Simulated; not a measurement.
# Au2In2Ca2, a composed functional: a self-consistent calculation at fixed positions

Program: an electronic-structure code (development build), plane waves with its own PAW datasets. The cell is a known structure type with other elements put in, then strained and with its atoms displaced. It was generated, and needn't be a real material.

## Input

Lengths are in Å, energies in eV and positions fractional. Keys for the starting density, mixing and convergence are left out.

```yaml
crystal:
  lattice:
    - [-2.171245, 3.730575, 3.906957]
    - [4.489143, -0.05659, 0.13661]
    - [2.082029, 3.526296, -3.772102]
  atoms:
    - { symbol: Au, position: [0.888481, 0.620537, 0.561063] }
    - { symbol: Au, position: [0.467863, 0.63989, 0.126939] }
    - { symbol: In, position: [0.28699, 0.933914, 0.29907] }
    - { symbol: In, position: [0.666855, 0.986233, 0.674387] }
    - { symbol: Ca, position: [0.319415, 0.325262, 0.689603] }
    - { symbol: Ca, position: [0.893493, 0.395369, 0.112166] }
kpoints:
  mp_grid: { grid: [4, 5, 4], shift: [0.0, 0.5, 0.0] }
magnetization:
  spin_polarized: false
scf:
  occupations: { method: fermi_dirac, width: 0.0135 }
  lower_state_search: "off"
hamiltonian:
  pseudopotentials: { kind: paw }
  xc: { exchange: { slater: 0.89, b88: 0.11 }, correlation: pbe }
basis:
  ecutwfc: 420
```

## Result

- Free energy: -40008.6020 eV per cell, -6668.1003 eV per atom (its zero depends on the PAW datasets)
- Energy extrapolated to zero smearing: -40008.6011 eV per cell
- Valence electrons: 84
- k-points at the start of the run: 42
- Spin: not polarised

Electrons near each atom are the smooth valence density's integral over a sphere (radii in Å: Au 1.40, In 1.40, Ca 1.40). The spheres may overlap, only waves up to 11 Å⁻¹ are summed, and the values aren't ionic charges.

| Atom | Electrons |
|---|---|
| Au 1 | 18.00 |
| Au 2 | 17.99 |
| In 3 | 11.86 |
| In 4 | 11.79 |
| Ca 5 | 8.60 |
| Ca 6 | 8.52 |

Long-wave Fourier components of the smooth valence density, as its integral over the cell times exp(-iG·r), in electrons:

| h k l | d, Å | Re | Im |
|---|---|---|---|
| 1 0 0 | 5.416 | -8.46 | 3.74 |
| 0 0 1 | 5.212 | -8.68 | -3.90 |
| 0 1 0 | 3.993 | -10.3 | 15.1 |
| 1 0 -1 | 3.900 | 0.80 | -11.6 |
| 1 -1 0 | 3.859 | -4.37 | -0.38 |
| 1 -1 -1 | 3.787 | 2.36 | 12.6 |
| 0 1 1 | 3.768 | 3.37 | -0.46 |
| 1 0 1 | 3.626 | -23.4 | -0.08 |
| 1 1 0 | 2.812 | -9.64 | -8.37 |
| 0 1 -1 | 2.788 | -12.5 | -5.44 |
| 2 0 0 | 2.708 | -0.15 | 20.6 |
| 2 -1 -1 | 2.700 | -14.9 | -4.34 |
| 1 -1 1 | 2.689 | 1.09 | 20.1 |
| 1 1 1 | 2.679 | -6.01 | -27.2 |

This state isn't known to be the ground state.
